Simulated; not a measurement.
# P3AsHf2, r2SCAN: a self-consistent calculation at fixed positions

Program: an electronic-structure code (development build), plane waves with its own PAW datasets. The cell is a known structure type with other elements put in, then strained and with its atoms displaced. It was generated, and needn't be a real material.

## Input

Lengths are in Å, energies in eV and positions fractional. Keys for the starting density, mixing and convergence are left out.

```yaml
crystal:
  lattice:
    - [3.757073, -0.077426, -0.017331]
    - [-0.077426, 3.581047, 0.036774]
    - [-0.037982, 0.080594, 8.051014]
  atoms:
    - { symbol: P, position: [0.526312, 0.428148, 0.003616] }
    - { symbol: As, position: [0.950759, 0.057214, 0.993773] }
    - { symbol: Hf, position: [0.952527, 0.507721, 0.770102] }
    - { symbol: Hf, position: [0.541617, 0.966653, 0.311475] }
    - { symbol: P, position: [0.037543, 0.563246, 0.394719] }
    - { symbol: P, position: [0.533567, 0.999806, 0.616367] }
kpoints:
  mp_grid: { grid: [5, 5, 3], shift: [0.0, 0.0, 0.5] }
magnetization:
  spin_polarized: false
scf:
  occupations: { method: cold, width: 0.0187 }
  lower_state_search: "off"
hamiltonian:
  pseudopotentials: { kind: paw }
  xc: r2scan
basis:
  ecutwfc: 500
```

## Result

- Free energy: -38610.8753 eV per cell, -6435.1459 eV per atom (its zero depends on the PAW datasets)
- Energy extrapolated to zero smearing: -38610.8753 eV per cell
- Valence electrons: 82
- k-points at the start of the run: 38
- Spin: not polarised

Electrons near each atom are the smooth valence density's integral over a sphere (radii in Å: P 1.39, As 1.40, Hf 1.40). The spheres may overlap, only waves up to 11 Å⁻¹ are summed, and the values aren't ionic charges.

| Atom | Electrons |
|---|---|
| P 1 | 4.97 |
| As 2 | 14.69 |
| Hf 3 | 24.17 |
| Hf 4 | 24.06 |
| P 5 | 4.72 |
| P 6 | 4.64 |

Long-wave Fourier components of the smooth valence density, as its integral over the cell times exp(-iG·r), in electrons:

| h k l | d, Å | Re | Im |
|---|---|---|---|
| 0 0 1 | 8.050 | 5.51 | 2.32 |
| 0 0 2 | 4.025 | -18.7 | 20.1 |
| 1 0 0 | 3.754 | 8.16 | 14.8 |
| 0 1 0 | 3.578 | 8.01 | 0.98 |
| 1 0 -1 | 3.414 | 19.0 | -29.5 |
| 1 0 1 | 3.391 | 15.3 | 34.6 |
| 0 1 1 | 3.294 | 2.21 | -38.4 |
| 0 1 -1 | 3.246 | -4.43 | 24.9 |
| 1 0 -2 | 2.757 | 7.64 | -1.15 |
| 1 0 2 | 2.734 | 0.17 | -8.12 |
| 0 1 2 | 2.701 | 8.81 | -1.86 |
| 0 0 3 | 2.683 | 20.6 | -7.66 |
| 0 1 -2 | 2.648 | 14.4 | -11.9 |
| 1 -1 0 | 2.646 | -23.3 | 6.80 |

This state isn't known to be the ground state.
